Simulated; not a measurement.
# Bi2Hg2Br2S4, r2SCAN: a self-consistent calculation at fixed positions

Program: an electronic-structure code (development build), plane waves with its own PAW datasets. The cell is a known structure type with other elements put in, at an estimated volume. It was generated, and needn't be a real material.

## Input

Lengths are in Å, energies in eV and positions fractional. Keys for the starting density, mixing and convergence are left out.

```yaml
crystal:
  lattice:
    - [0.0, 4.068901, 0.0]
    - [6.580525, -2.034451, 0.0]
    - [0.181508, 0.0, -9.718234]
  atoms:
    - { symbol: Bi, position: [0.28313, 0.56626, 0.30409] }
    - { symbol: Bi, position: [0.71687, 0.43374, 0.69591] }
    - { symbol: Hg, position: [0.0, 0.0, 0.5] }
    - { symbol: Hg, position: [0.0, 0.0, 0.0] }
    - { symbol: Br, position: [0.63792, 0.27584, 0.0724] }
    - { symbol: Br, position: [0.36208, 0.72416, 0.9276] }
    - { symbol: S, position: [0.9196, 0.8392, 0.2559] }
    - { symbol: S, position: [0.0804, 0.1608, 0.7441] }
    - { symbol: S, position: [0.3567, 0.7134, 0.5534] }
    - { symbol: S, position: [0.6433, 0.2866, 0.4466] }
kpoints:
  mp_grid: { grid: [5, 3, 2], shift: [0.5, 0.0, 0.5] }
magnetization:
  spin_polarized: false
scf:
  occupations: { method: fermi_dirac }
  lower_state_search: "off"
hamiltonian:
  pseudopotentials: { kind: paw }
  xc: r2scan
basis:
  ecutwfc: 500
```

## Result

- Free energy: -61690.9368 eV per cell, -6169.0937 eV per atom (its zero depends on the PAW datasets)
- Energy extrapolated to zero smearing: -61690.9367 eV per cell
- Valence electrons: 108
- k-points at the start of the run: 15
- Spin: not polarised

Electrons near each atom are the smooth valence density's integral over a sphere (radii in Å: Bi 1.40, Hg 1.40, Br 1.40, S 1.32). The spheres may overlap, only waves up to 11 Å⁻¹ are summed, and the values aren't ionic charges.

| Atom | Electrons |
|---|---|
| Bi 1 | 12.59 |
| Bi 2 | 12.59 |
| Hg 3 | 18.48 |
| Hg 4 | 18.44 |
| Br 5 | 6.07 |
| Br 6 | 6.07 |
| S 7 | 5.27 |
| S 8 | 5.27 |
| S 9 | 5.26 |
| S 10 | 5.26 |

Long-wave Fourier components of the smooth valence density, as the integral over the cell of the density times exp(-iG·r), in electrons:

| h k l | d, Å | Re | Im |
|---|---|---|---|
| 0 0 1 | 9.718 | -8.53 | 0.00 |
| 0 1 0 | 6.579 | 13.7 | 0.00 |
| 0 1 1 | 5.496 | 16.7 | 0.00 |
| 0 1 -1 | 5.402 | -1.76 | 0.00 |
| 0 0 2 | 4.859 | 19.7 | 0.00 |
| 0 1 2 | 3.944 | 30.2 | 0.00 |
| 1 0 0 | 3.887 | 22.0 | 0.00 |
| 1 -1 0 | 3.887 | 22.0 | 0.00 |
| 0 1 -2 | 3.874 | 44.8 | 0.00 |
| 1 0 1 | 3.616 | -8.85 | 0.00 |
| 1 -1 -1 | 3.616 | -8.85 | 0.00 |
| 1 0 -1 | 3.602 | 10.0 | 0.00 |
| 1 -1 1 | 3.602 | 10.0 | 0.00 |
| 0 2 0 | 3.290 | 23.8 | 0.00 |

This state isn't known to be the ground state.
